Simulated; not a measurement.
# Er4As4Te4, PBE: a self-consistent calculation at fixed positions

Program: an electronic-structure code (development build), plane waves with its own PAW datasets. The cell is strained, with displaced atoms. It was generated, and needn't be a real material.

## Input

Lengths are in Å, energies in eV and positions fractional. Keys for the starting density, mixing and convergence are left out.

```yaml
crystal:
  lattice:
    - [7.520936, 0.024571, 0.136782]
    - [0.013222, 4.174864, -0.025814]
    - [0.179158, -0.062833, 9.661775]
  atoms:
    - { symbol: Er, position: [0.229935, 0.243767, 0.335654] }
    - { symbol: Er, position: [0.264747, 0.735756, 0.848891] }
    - { symbol: Er, position: [0.732126, 0.266247, 0.167765] }
    - { symbol: Er, position: [0.774595, 0.730556, 0.656877] }
    - { symbol: As, position: [0.09605, 0.269873, 0.042628] }
    - { symbol: As, position: [0.398303, 0.752821, 0.540914] }
    - { symbol: As, position: [0.599103, 0.251685, 0.460664] }
    - { symbol: As, position: [0.909703, 0.731205, 0.964468] }
    - { symbol: Te, position: [0.067977, 0.231772, 0.653772] }
    - { symbol: Te, position: [0.409266, 0.741017, 0.153246] }
    - { symbol: Te, position: [0.578486, 0.255453, 0.851389] }
    - { symbol: Te, position: [0.92343, 0.750621, 0.349789] }
kpoints:
  mp_grid: { grid: [3, 4, 2], shift: [0.5, 0.0, 0.0] }
magnetization:
  spin_polarized: false
scf:
  occupations: { method: fermi_dirac }
  lower_state_search: "off"
hamiltonian:
  pseudopotentials: { kind: paw }
  xc: pbe
basis:
  ecutwfc: 420
```

## Result

- Free energy: -95700.6517 eV per cell, -7975.0543 eV per atom (its zero depends on the PAW datasets)
- Energy extrapolated to zero smearing: -95699.5395 eV per cell
- Valence electrons: 212
- k-points at the start of the run: 14
- Spin: not polarised

Electrons near each atom are the smooth valence density's integral over a sphere (radii in Å: Er 1.40, As 1.40, Te 1.40). The spheres may overlap, only waves up to 11 Å⁻¹ are summed, and the values aren't ionic charges.

| Atom | Electrons |
|---|---|
| Er 1 | 20.00 |
| Er 2 | 19.99 |
| Er 3 | 19.98 |
| Er 4 | 20.00 |
| As 5 | 14.01 |
| As 6 | 13.91 |
| As 7 | 13.96 |
| As 8 | 13.99 |
| Te 9 | 14.18 |
| Te 10 | 14.20 |
| Te 11 | 14.16 |
| Te 12 | 14.20 |

Long-wave Fourier components of the smooth valence density, as its integral over the cell times exp(-iG·r), in electrons:

| h k l | d, Å | Re | Im |
|---|---|---|---|
| 0 0 1 | 9.656 | 0.44 | -2.24 |
| 1 0 0 | 7.517 | 3.31 | -0.98 |
| 1 0 1 | 6.040 | 8.19 | -2.95 |
| 1 0 -1 | 5.829 | 10.6 | -3.96 |
| 0 0 2 | 4.828 | -3.37 | 0.09 |
| 0 1 0 | 4.175 | -7.24 | -0.03 |
| 1 0 2 | 4.132 | 27.0 | -2.94 |
| 1 0 -2 | 3.996 | -27.6 | 0.42 |
| 0 1 -1 | 3.850 | 25.4 | 1.11 |
| 0 1 1 | 3.814 | -35.4 | -0.06 |
| 2 0 0 | 3.759 | -23.4 | 1.64 |
| 1 1 0 | 3.660 | 2.39 | -1.90 |
| 1 -1 0 | 3.639 | -2.79 | -4.58 |
| 2 0 1 | 3.547 | 5.69 | 1.96 |

This state isn't known to be the ground state.
